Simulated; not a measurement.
# Cu2O4Ag2, r2SCAN: a self-consistent calculation at fixed positions

Program: an electronic-structure code (development build), plane waves with its own PAW datasets. The cell is strained, with displaced atoms. It was generated, and needn't be a real material.

## Input

Lengths are in Å, energies in eV and positions fractional. Keys for the starting density, mixing and convergence are left out.

```yaml
crystal:
  lattice:
    - [1.534809, 2.594999, 0.083117]
    - [-1.486475, 2.567093, 0.132898]
    - [-0.203042, 0.508674, 12.480761]
  atoms:
    - { symbol: Cu, position: [0.86543, 0.05794, 0.994865] }
    - { symbol: Cu, position: [0.037248, 0.046338, 0.505214] }
    - { symbol: O, position: [0.263541, 0.29407, 0.100014] }
    - { symbol: O, position: [0.567191, 0.749835, 0.584132] }
    - { symbol: O, position: [0.312763, 0.310335, 0.410125] }
    - { symbol: O, position: [0.647215, 0.758572, 0.906427] }
    - { symbol: Ag, position: [0.416902, 0.38134, 0.243622] }
    - { symbol: Ag, position: [0.713365, 0.697344, 0.752885] }
kpoints:
  mp_grid: { grid: [7, 7, 2], shift: [0.5, 0.0, 0.0] }
magnetization:
  spin_polarized: true
scf:
  occupations: { method: gaussian, width: 0.0946 }
hamiltonian:
  pseudopotentials: { kind: paw }
  xc: r2scan
basis:
  ecutwfc: 500
```

## Result

- Free energy: -30735.8562 eV per cell, -3841.9820 eV per atom (its zero depends on the PAW datasets)
- Energy extrapolated to zero smearing: -30735.8499 eV per cell
- Valence electrons: 100
- k-points at the start of the run: 50
- Spin: collinear
- Total spin moment of the cell: about 3.7 μB

Electrons near each atom are the smooth valence density's integral over a sphere (radii in Å: Cu 1.40, O 0.95, Ag 1.40). The spheres may overlap, only waves up to 11 Å⁻¹ are summed, and the values aren't ionic charges. The spin moments are the program's own, from other spheres that don't overlap.

| Atom | Electrons | Spin moment, μB |
|---|---|---|
| Cu 1 | 18.83 | 0.82 |
| Cu 2 | 19.56 | 0.84 |
| O 3 | 5.60 | 0.47 |
| O 4 | 5.71 | 0.35 |
| O 5 | 5.63 | 0.46 |
| O 6 | 5.71 | 0.37 |
| Ag 7 | 18.22 | 0.10 |
| Ag 8 | 18.22 | 0.06 |

Long-wave Fourier components of the smooth valence density, as the integral over the cell of the density times exp(-iG·r), in electrons:

| h k l | d, Å | Re | Im |
|---|---|---|---|
| 0 0 1 | 12.443 | 0.67 | 0.84 |
| 0 0 2 | 6.222 | 10.1 | -0.73 |
| 0 0 3 | 4.148 | -4.48 | 3.24 |
| 0 0 4 | 3.111 | 42.5 | 1.29 |
| 1 0 0 | 2.628 | 1.66 | 9.48 |
| 0 1 0 | 2.582 | 11.2 | -5.14 |
| 1 0 1 | 2.578 | -25.8 | 19.8 |
| 1 1 0 | 2.574 | 5.82 | 2.54 |
| 1 0 -1 | 2.565 | 20.9 | 8.53 |
| 0 1 1 | 2.564 | -26.2 | 5.74 |
| 1 1 1 | 2.563 | 20.2 | 2.38 |
| 0 1 -1 | 2.493 | 25.2 | -7.82 |
| 0 0 5 | 2.489 | 2.60 | 5.86 |
| 1 1 -1 | 2.480 | -22.7 | 23.5 |

This state isn't known to be the ground state.
